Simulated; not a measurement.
# Mo2Mg2O8Li2, a composed functional: a self-consistent calculation at fixed positions

Program: an electronic-structure code (development build), plane waves with its own PAW datasets. The cell is a known structure type with other elements put in, at an estimated volume. It was generated, and needn't be a real material.

## Input

Lengths are in Å, energies in eV and positions fractional. Keys for the starting density, mixing and convergence are left out.

```yaml
crystal:
  lattice:
    - [2.857036, 4.371773, 0.0]
    - [2.857036, -4.371773, 0.0]
    - [0.0, 0.0, -6.333165]
  atoms:
    - { symbol: Mo, position: [0.851, 0.149, 0.75] }
    - { symbol: Mo, position: [0.149, 0.851, 0.25] }
    - { symbol: Mg, position: [0.5, 0.5, 0.0] }
    - { symbol: Mg, position: [0.5, 0.5, 0.5] }
    - { symbol: O, position: [0.7335, 0.7717, 0.75] }
    - { symbol: O, position: [0.2665, 0.2283, 0.25] }
    - { symbol: O, position: [0.7717, 0.7335, 0.25] }
    - { symbol: O, position: [0.2283, 0.2665, 0.75] }
    - { symbol: O, position: [0.2584, 0.7416, 0.4686] }
    - { symbol: O, position: [0.7416, 0.2584, 0.9686] }
    - { symbol: O, position: [0.7416, 0.2584, 0.5314] }
    - { symbol: O, position: [0.2584, 0.7416, 0.0314] }
    - { symbol: Li, position: [0.1641, 0.8359, 0.75] }
    - { symbol: Li, position: [0.8359, 0.1641, 0.25] }
kpoints:
  mp_grid: { grid: [4, 4, 3], shift: [0.0, 0.0, 0.5] }
magnetization:
  spin_polarized: false
scf:
  occupations: { method: fermi_dirac }
  lower_state_search: "off"
hamiltonian:
  pseudopotentials: { kind: paw }
  xc: { exchange: r2scan, correlation: pbe }
basis:
  ecutwfc: 500
```

## Result

- Free energy: -18755.5528 eV per cell, -1339.6823 eV per atom (its zero depends on the PAW datasets)
- Energy extrapolated to zero smearing: -18755.3912 eV per cell
- Valence electrons: 102
- k-points at the start of the run: 14
- Spin: not polarised

Electrons near each atom are the smooth valence density's integral over a sphere (radii in Å: Mo 1.40, Mg 1.40, O 0.95, Li 1.40). The spheres may overlap, only waves up to 11 Å⁻¹ are summed, and the values aren't ionic charges.

| Atom | Electrons |
|---|---|
| Mo 1 | 14.92 |
| Mo 2 | 14.92 |
| Mg 3 | 9.32 |
| Mg 4 | 9.32 |
| O 5 | 5.85 |
| O 6 | 5.85 |
| O 7 | 5.85 |
| O 8 | 5.85 |
| O 9 | 5.94 |
| O 10 | 5.94 |
| O 11 | 5.94 |
| O 12 | 5.94 |
| Li 13 | 3.30 |
| Li 14 | 3.30 |

Long-wave Fourier components of the smooth valence density, as its integral over the cell times exp(-iG·r), in electrons:

| h k l | d, Å | Re | Im |
|---|---|---|---|
| 0 1 0 | 4.783 | -2.64 | 0.00 |
| 1 0 0 | 4.783 | -2.64 | 0.00 |
| 1 -1 0 | 4.372 | 7.75 | 0.00 |
| 0 1 1 | 3.817 | 15.3 | 0.00 |
| 0 1 -1 | 3.817 | -15.3 | 0.00 |
| 1 0 1 | 3.817 | -15.3 | 0.00 |
| 1 0 -1 | 3.817 | 15.3 | 0.00 |
| 1 -1 1 | 3.598 | -17.7 | 0.00 |
| 1 -1 -1 | 3.598 | 17.7 | 0.00 |
| 0 0 2 | 3.167 | -6.84 | 0.00 |
| 1 1 0 | 2.857 | 31.8 | 0.00 |
| 0 1 2 | 2.640 | -24.3 | 0.00 |
| 0 1 -2 | 2.640 | -24.3 | 0.00 |
| 1 0 2 | 2.640 | -24.3 | 0.00 |

This state isn't known to be the ground state.
